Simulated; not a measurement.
# SmTa2Si2, r2SCAN: a self-consistent calculation at fixed positions

Program: an electronic-structure code (development build), plane waves with its own PAW datasets. The cell is a known structure type with other elements put in, at an estimated volume. It was generated, and needn't be a real material.

## Input

Lengths are in Å, energies in eV and positions fractional. Keys for the starting density, mixing and convergence are left out.

```yaml
crystal:
  lattice:
    - [4.313854, 0.0, 0.0]
    - [-2.156927, 3.735909, 0.0]
    - [0.0, 0.0, 6.901962]
  atoms:
    - { symbol: Sm, position: [0.0, 0.0, 0.0] }
    - { symbol: Ta, position: [0.3333, 0.6667, 0.6418] }
    - { symbol: Ta, position: [0.6667, 0.3333, 0.3582] }
    - { symbol: Si, position: [0.3333, 0.6667, 0.2643] }
    - { symbol: Si, position: [0.6667, 0.3333, 0.7357] }
kpoints:
  mp_grid: { grid: [5, 5, 3], shift: [0.0, 0.0, 0.0] }
magnetization:
  spin_polarized: false
scf:
  occupations: { method: fermi_dirac }
  lower_state_search: standard
hamiltonian:
  pseudopotentials: { kind: paw }
  xc: r2scan
basis:
  ecutwfc: 500
```

## Result

- Free energy: -29420.7769 eV per cell, -5884.1554 eV per atom (its zero depends on the PAW datasets)
- Energy extrapolated to zero smearing: -29420.6392 eV per cell
- Valence electrons: 50
- k-points at the start of the run: 24
- Spin: not polarised

Electrons near each atom are the smooth valence density's integral over a sphere (radii in Å: Sm 1.40, Ta 1.40, Si 1.40). The spheres may overlap, only waves up to 11 Å⁻¹ are summed, and the values aren't ionic charges.

| Atom | Electrons |
|---|---|
| Sm 1 | 13.66 |
| Ta 2 | 11.12 |
| Ta 3 | 11.12 |
| Si 4 | 3.71 |
| Si 5 | 3.71 |

Long-wave Fourier components of the smooth valence density, as its integral over the cell times exp(-iG·r), in electrons:

| h k l | d, Å | Re | Im |
|---|---|---|---|
| 0 0 1 | 6.902 | -0.85 | 0.00 |
| 1 0 0 | 3.736 | 0.38 | 0.00 |
| 0 1 0 | 3.736 | 0.38 | 0.00 |
| 1 -1 0 | 3.736 | 0.37 | 0.00 |
| 0 0 2 | 3.451 | 3.55 | 0.00 |
| 1 0 1 | 3.285 | 21.3 | 0.00 |
| 1 0 -1 | 3.285 | 6.85 | 0.00 |
| 0 1 1 | 3.285 | 6.85 | 0.00 |
| 0 1 -1 | 3.285 | 21.3 | 0.00 |
| 1 -1 1 | 3.285 | 6.86 | 0.00 |
| 1 -1 -1 | 3.285 | 21.3 | 0.00 |
| 1 0 2 | 2.535 | 0.31 | 0.00 |
| 1 0 -2 | 2.535 | 17.4 | 0.00 |
| 0 1 2 | 2.535 | 17.4 | 0.00 |

This state isn't known to be the ground state.
